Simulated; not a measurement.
# Cm2Si4, PBE: a self-consistent calculation at fixed positions

Program: an electronic-structure code (development build), plane waves with its own PAW datasets. The cell is disordered. It was generated, and needn't be a real material.

## Input

Lengths are in Å, energies in eV and positions fractional. Keys for the starting density, mixing and convergence are left out.

```yaml
crystal:
  lattice:
    - [5.625418, 0.990131, -0.483268]
    - [0.425087, 4.961766, 0.90539]
    - [-0.613522, -0.488944, 4.480162]
  atoms:
    - { symbol: Cm, position: [0.763222, 0.428236, 0.942299] }
    - { symbol: Cm, position: [0.130935, 0.831164, 0.256637] }
    - { symbol: Si, position: [0.811819, 0.933865, 0.656588] }
    - { symbol: Si, position: [0.600045, 0.961791, 0.0921] }
    - { symbol: Si, position: [0.1808, 0.150742, 0.74957] }
    - { symbol: Si, position: [0.422731, 0.283898, 0.412894] }
kpoints:
  mp_grid: { grid: [4, 4, 4], shift: [0.0, 0.0, 0.0] }
magnetization:
  spin_polarized: false
scf:
  occupations: { method: fermi_dirac }
  lower_state_search: "off"
hamiltonian:
  pseudopotentials: { kind: paw }
  xc: pbe
basis:
  ecutwfc: 420
```

## Result

- Free energy: -34924.3743 eV per cell, -5820.7290 eV per atom (its zero depends on the PAW datasets)
- Energy extrapolated to zero smearing: -34923.8373 eV per cell
- Valence electrons: 52
- k-points at the start of the run: 36
- Spin: not polarised

Electrons near each atom are the smooth valence density's integral over a sphere (radii in Å: Cm 1.40, Si 1.40). The spheres may overlap, only waves up to 11 Å⁻¹ are summed, and the values aren't ionic charges.

| Atom | Electrons |
|---|---|
| Cm 1 | 15.62 |
| Cm 2 | 15.66 |
| Si 3 | 3.54 |
| Si 4 | 3.58 |
| Si 5 | 3.42 |
| Si 6 | 3.43 |

Long-wave Fourier components of the smooth valence density, as its integral over the cell times exp(-iG·r), in electrons:

| h k l | d, Å | Re | Im |
|---|---|---|---|
| 1 0 0 | 5.384 | 8.61 | 4.20 |
| 0 1 0 | 4.881 | 0.04 | 3.15 |
| 0 0 1 | 4.389 | 10.4 | -6.66 |
| 1 1 0 | 4.195 | 13.3 | -5.69 |
| 1 0 -1 | 3.930 | 13.2 | 17.1 |
| 0 1 1 | 3.481 | 2.82 | -11.2 |
| 1 -1 0 | 3.226 | -6.09 | -18.0 |
| 1 1 -1 | 3.187 | -4.38 | -1.91 |
| 0 1 -1 | 3.083 | -18.2 | 3.52 |
| 1 0 1 | 3.042 | -9.99 | 5.46 |
| 1 -1 -1 | 2.949 | 0.52 | -8.87 |
| 1 1 1 | 2.899 | 8.19 | -16.9 |
| 2 0 0 | 2.692 | -9.41 | -7.17 |
| 2 1 0 | 2.666 | 14.5 | -3.10 |

This state isn't known to be the ground state.
